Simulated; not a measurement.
# GeZr2Se2, PBE with spin-orbit coupling: a self-consistent calculation at fixed positions

Program: an electronic-structure code (development build), plane waves with its own PAW datasets. The cell is a crystal's, with a point defect. It was generated, and needn't be a real material.

## Input

Lengths are in Å, energies in eV and positions fractional. Keys for the starting density, mixing and convergence are left out.

```yaml
crystal:
  lattice:
    - [3.700529, 0.014015, -0.01854]
    - [0.014015, 3.68518, -0.015432]
    - [-0.041401, -0.034461, 8.314474]
  atoms:
    - { symbol: Ge, position: [0.02735, 0.98431, 0.990423] }
    - { symbol: Zr, position: [0.014202, 0.471968, 0.249948] }
    - { symbol: Zr, position: [0.482978, 0.009303, 0.72842] }
    - { symbol: Se, position: [0.993243, 0.50034, 0.623512] }
    - { symbol: Se, position: [0.454127, 0.021566, 0.377001] }
kpoints:
  mp_grid: { grid: [5, 5, 2], shift: [0.5, 0.0, 0.0] }
magnetization:
  noncollinear: true
  spin_orbit: true
scf:
  occupations: { method: fermi_dirac }
hamiltonian:
  pseudopotentials: { kind: paw_fr }
  xc: pbe
basis:
  ecutwfc: 420
```

## Result

- Free energy: -23606.8366 eV per cell, -4721.3673 eV per atom (its zero depends on the PAW datasets)
- Energy extrapolated to zero smearing: -23606.7712 eV per cell
- Valence electrons: 70
- k-points at the start of the run: 26
- Spin: spinor wavefunctions, with every site's spin moment under 0.01 μB

Electrons near each atom are the smooth valence density's integral over a sphere (radii in Å: Ge 1.40, Zr 1.40, Se 1.40). The spheres may overlap, only waves up to 11 Å⁻¹ are summed, and the values aren't ionic charges.

| Atom | Electrons |
|---|---|
| Ge 1 | 12.88 |
| Zr 2 | 9.96 |
| Zr 3 | 9.96 |
| Se 4 | 15.20 |
| Se 5 | 15.21 |

Long-wave Fourier components of the smooth valence density, as its integral over the cell times exp(-iG·r), in electrons:

| h k l | d, Å | Re | Im |
|---|---|---|---|
| 0 0 1 | 8.314 | -9.77 | 0.73 |
| 0 0 2 | 4.157 | -3.72 | -0.76 |
| 1 0 0 | 3.700 | 11.2 | -6.29 |
| 0 1 0 | 3.685 | 10.8 | -2.28 |
| 1 0 -1 | 3.393 | 13.2 | -3.04 |
| 0 1 -1 | 3.379 | 11.4 | 4.73 |
| 1 0 1 | 3.368 | 8.26 | 3.79 |
| 0 1 1 | 3.359 | 7.38 | -0.38 |
| 1 0 -2 | 2.778 | 5.16 | 17.2 |
| 0 0 3 | 2.771 | 25.4 | 2.02 |
| 0 1 -2 | 2.769 | 7.91 | -18.1 |
| 1 0 2 | 2.750 | 12.0 | -18.2 |
| 0 1 2 | 2.746 | 10.3 | 22.1 |
| 1 1 0 | 2.621 | -20.7 | -3.25 |

This state isn't known to be the ground state.
